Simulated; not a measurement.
# Ba4Ge20, a composed functional: a self-consistent calculation at fixed positions

Program: an electronic-structure code (development build), plane waves with its own PAW datasets. The cell is disordered. It was generated, and needn't be a real material.

## Input

Lengths are in Å, energies in eV and positions fractional. Keys for the starting density, mixing and convergence are left out.

```yaml
crystal:
  lattice:
    - [7.453059, -0.455794, 2.711043]
    - [-0.248541, 8.938623, 1.717984]
    - [-0.026619, -1.225473, 8.64323]
  atoms:
    - { symbol: Ba, position: [0.666298, 0.421967, 0.559686] }
    - { symbol: Ba, position: [0.721737, 0.712522, 0.854071] }
    - { symbol: Ba, position: [0.15238, 0.362719, 0.657533] }
    - { symbol: Ba, position: [0.969446, 0.483942, 0.105504] }
    - { symbol: Ge, position: [0.323706, 0.673405, 0.362917] }
    - { symbol: Ge, position: [0.098806, 0.143324, 0.062045] }
    - { symbol: Ge, position: [0.934959, 0.167086, 0.373794] }
    - { symbol: Ge, position: [0.187069, 0.958978, 0.827297] }
    - { symbol: Ge, position: [0.401065, 0.292012, 0.916322] }
    - { symbol: Ge, position: [0.732875, 0.348888, 0.90384] }
    - { symbol: Ge, position: [0.655371, 0.20632, 0.274094] }
    - { symbol: Ge, position: [0.932275, 0.840991, 0.092001] }
    - { symbol: Ge, position: [0.333424, 0.975111, 0.190429] }
    - { symbol: Ge, position: [0.975532, 0.688549, 0.402315] }
    - { symbol: Ge, position: [0.380252, 0.516412, 0.103985] }
    - { symbol: Ge, position: [0.288268, 0.681265, 0.825326] }
    - { symbol: Ge, position: [0.111772, 0.830275, 0.594267] }
    - { symbol: Ge, position: [0.72932, 0.929156, 0.518555] }
    - { symbol: Ge, position: [0.324339, 0.2613, 0.280892] }
    - { symbol: Ge, position: [0.443605, 0.096574, 0.576426] }
    - { symbol: Ge, position: [0.805333, 0.080886, 0.995176] }
    - { symbol: Ge, position: [0.821253, 0.127943, 0.69217] }
    - { symbol: Ge, position: [0.661589, 0.721858, 0.341275] }
    - { symbol: Ge, position: [0.498113, 0.014226, 0.867793] }
kpoints:
  mp_grid: { grid: [3, 2, 3], shift: [0.0, 0.0, 0.0] }
magnetization:
  spin_polarized: false
scf:
  occupations: { method: gaussian, width: 0.0349 }
  lower_state_search: "off"
hamiltonian:
  pseudopotentials: { kind: paw }
  xc: { exchange: rpw86, correlation: lyp }
basis:
  ecutwfc: 420
```

## Result

- Free energy: -110525.1449 eV per cell, -4605.2144 eV per atom (its zero depends on the PAW datasets)
- Energy extrapolated to zero smearing: -110525.1401 eV per cell
- Valence electrons: 320
- k-points at the start of the run: 10
- Spin: not polarised

Electrons near each atom are the smooth valence density's integral over a sphere (radii in Å: Ba 1.40, Ge 1.40). The spheres may overlap, only waves up to 11 Å⁻¹ are summed, and the values aren't ionic charges.

| Atom | Electrons |
|---|---|
| Ba 1 | 7.44 |
| Ba 2 | 7.41 |
| Ba 3 | 7.38 |
| Ba 4 | 7.45 |
| Ge 5 | 12.87 |
| Ge 6 | 13.01 |
| Ge 7 | 12.97 |
| Ge 8 | 13.03 |
| Ge 9 | 12.99 |
| Ge 10 | 13.00 |
| Ge 11 | 12.92 |
| Ge 12 | 12.88 |
| Ge 13 | 12.63 |
| Ge 14 | 12.89 |
| Ge 15 | 12.86 |
| Ge 16 | 12.75 |
| Ge 17 | 12.80 |
| Ge 18 | 12.89 |
| Ge 19 | 12.82 |
| Ge 20 | 12.88 |
| Ge 21 | 13.00 |
| Ge 22 | 13.03 |
| Ge 23 | 12.89 |
| Ge 24 | 12.97 |

Long-wave Fourier components of the smooth valence density, as its integral over the cell times exp(-iG·r), in electrons:

| h k l | d, Å | Re | Im |
|---|---|---|---|
| 0 1 0 | 9.088 | 46.8 | -14.9 |
| 0 0 1 | 8.186 | 13.6 | -10.0 |
| 1 0 0 | 7.457 | -4.47 | -2.19 |
| 1 0 1 | 6.800 | -5.52 | -18.5 |
| 0 1 1 | 6.268 | 1.61 | -8.35 |
| 0 1 -1 | 5.912 | -4.25 | -39.7 |
| 1 -1 0 | 5.871 | -4.97 | -7.32 |
| 1 1 0 | 5.664 | 25.6 | 27.8 |
| 1 1 1 | 5.485 | 14.0 | 4.35 |
| 1 -1 1 | 5.405 | 21.3 | -28.4 |
| 1 0 -1 | 4.757 | -4.02 | -10.7 |
| 0 2 0 | 4.544 | -24.5 | -28.4 |
| 1 -1 -1 | 4.318 | 4.27 | 20.3 |
| 1 0 2 | 4.260 | 7.90 | 1.29 |

This state isn't known to be the ground state.
